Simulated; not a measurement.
# Ag2CaRu2, PBE: a self-consistent calculation at fixed positions

Program: an electronic-structure code (development build), plane waves with its own PAW datasets. The cell is a known structure type with other elements put in, then strained and with its atoms displaced. It was generated, and needn't be a real material.

## Input

Lengths are in Å, energies in eV and positions fractional. Keys for the starting density, mixing and convergence are left out.

```yaml
crystal:
  lattice:
    - [2.032298, 3.402932, -0.004255]
    - [-1.955299, 3.358476, 0.000467]
    - [-0.007818, -0.003621, 6.661483]
  atoms:
    - { symbol: Ag, position: [0.338418, 0.323112, 0.378578] }
    - { symbol: Ag, position: [0.668741, 0.672856, 0.624034] }
    - { symbol: Ca, position: [0.999257, 0.001226, 0.99788] }
    - { symbol: Ru, position: [0.337785, 0.320567, 0.749692] }
    - { symbol: Ru, position: [0.651915, 0.676263, 0.256963] }
kpoints:
  mp_grid: { grid: [5, 5, 3], shift: [0.5, 0.5, 0.0] }
magnetization:
  spin_polarized: false
scf:
  occupations: { method: fermi_dirac }
  lower_state_search: "off"
hamiltonian:
  pseudopotentials: { kind: paw }
  xc: pbe
basis:
  ecutwfc: 420
```

## Result

- Free energy: -28747.7677 eV per cell, -5749.5535 eV per atom (its zero depends on the PAW datasets)
- Energy extrapolated to zero smearing: -28747.6069 eV per cell
- Valence electrons: 80
- k-points at the start of the run: 38
- Spin: not polarised

Electrons near each atom are the smooth valence density's integral over a sphere (radii in Å: Ag 1.40, Ca 1.40, Ru 1.40). The spheres may overlap, only waves up to 11 Å⁻¹ are summed, and the values aren't ionic charges.

| Atom | Electrons |
|---|---|
| Ag 1 | 18.63 |
| Ag 2 | 18.63 |
| Ca 3 | 8.73 |
| Ru 4 | 15.39 |
| Ru 5 | 15.41 |

Long-wave Fourier components of the smooth valence density, as its integral over the cell times exp(-iG·r), in electrons:

| h k l | d, Å | Re | Im |
|---|---|---|---|
| 0 0 1 | 6.662 | -16.9 | 0.34 |
| 1 0 0 | 3.469 | -19.7 | -0.05 |
| 0 1 0 | 3.401 | -15.6 | -0.30 |
| 1 1 0 | 3.380 | -19.2 | -0.34 |
| 0 0 2 | 3.331 | -14.2 | 1.04 |
| 1 0 -1 | 3.080 | 14.2 | -1.27 |
| 1 0 1 | 3.073 | 16.4 | 0.47 |
| 0 1 1 | 3.031 | 15.9 | -0.20 |
| 0 1 -1 | 3.027 | 12.3 | -0.15 |
| 1 1 -1 | 3.015 | 17.4 | 0.99 |
| 1 1 1 | 3.013 | 13.7 | -0.74 |
| 1 0 -2 | 2.405 | -4.54 | 0.69 |
| 1 0 2 | 2.399 | 29.7 | -0.60 |
| 0 1 2 | 2.381 | 28.4 | -0.17 |

This state isn't known to be the ground state.
